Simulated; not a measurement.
# CsCl7InAg, PBEsol with spin-orbit coupling: a self-consistent calculation at fixed positions

Program: an electronic-structure code (development build), plane waves with its own PAW datasets. The cell is a crystal's, with a point defect. It was generated, and needn't be a real material.

## Input

Lengths are in Å, energies in eV and positions fractional. Keys for the starting density, mixing and convergence are left out.

```yaml
crystal:
  lattice:
    - [0.086482, 5.324126, 4.826688]
    - [5.227478, -0.121464, 5.034635]
    - [5.159803, 5.464398, -0.053789]
  atoms:
    - { symbol: Cs, position: [0.248206, 0.231368, 0.244933] }
    - { symbol: Cl, position: [0.707221, 0.764426, 0.78977] }
    - { symbol: In, position: [0.989352, 0.948732, 0.993197] }
    - { symbol: Ag, position: [0.503571, 0.535353, 0.470642] }
    - { symbol: Cl, position: [0.715304, 0.22962, 0.27187] }
    - { symbol: Cl, position: [0.269598, 0.761566, 0.239804] }
    - { symbol: Cl, position: [0.218889, 0.807354, 0.733102] }
    - { symbol: Cl, position: [0.799843, 0.189021, 0.785893] }
    - { symbol: Cl, position: [0.264675, 0.224216, 0.757794] }
    - { symbol: Cl, position: [0.774499, 0.785931, 0.181674] }
kpoints:
  mp_grid: { grid: [3, 3, 3], shift: [0.5, 0.5, 0.0] }
magnetization:
  noncollinear: true
  spin_orbit: true
scf:
  occupations: { method: methfessel_paxton, width: 0.0323 }
hamiltonian:
  pseudopotentials: { kind: paw_fr }
  xc: pbesol
basis:
  ecutwfc: 420
```

## Result

- Free energy: -26069.4751 eV per cell, -2606.9475 eV per atom (its zero depends on the PAW datasets)
- Energy extrapolated to zero smearing: -26069.4747 eV per cell
- Valence electrons: 90
- k-points at the start of the run: 14
- Spin: spinor wavefunctions, with every site's spin moment under 0.01 μB

Electrons near each atom are the smooth valence density's integral over a sphere (radii in Å: Cs 1.40, Cl 1.28, In 1.40, Ag 1.40). The spheres may overlap, only waves up to 11 Å⁻¹ are summed, and the values aren't ionic charges.

| Atom | Electrons |
|---|---|
| Cs 1 | 6.68 |
| Cl 2 | 5.88 |
| In 3 | 12.55 |
| Ag 4 | 17.82 |
| Cl 5 | 6.09 |
| Cl 6 | 6.10 |
| Cl 7 | 6.39 |
| Cl 8 | 6.31 |
| Cl 9 | 6.08 |
| Cl 10 | 6.77 |

Long-wave Fourier components of the smooth valence density, as its integral over the cell times exp(-iG·r), in electrons:

| h k l | d, Å | Re | Im |
|---|---|---|---|
| 0 1 0 | 6.132 | 3.05 | 6.46 |
| 0 0 1 | 6.016 | -1.00 | -2.91 |
| 1 1 1 | 5.945 | -6.82 | 6.05 |
| 1 0 0 | 5.806 | -6.13 | 0.07 |
| 1 0 1 | 5.450 | 26.4 | 9.67 |
| 0 1 1 | 5.149 | 25.7 | 8.05 |
| 1 1 0 | 4.951 | 24.6 | 0.21 |
| 0 1 -1 | 3.760 | 22.5 | -3.24 |
| 1 1 2 | 3.751 | 21.2 | 8.72 |
| 1 -1 0 | 3.734 | 23.5 | 1.28 |
| 1 2 1 | 3.625 | 19.7 | 2.93 |
| 2 1 1 | 3.576 | 21.1 | 10.7 |
| 1 0 -1 | 3.515 | 22.0 | -1.14 |
| 1 -1 1 | 3.293 | -2.82 | -3.89 |

A later search on this cell and these settings reached a lower state, so the state above isn't the ground state.
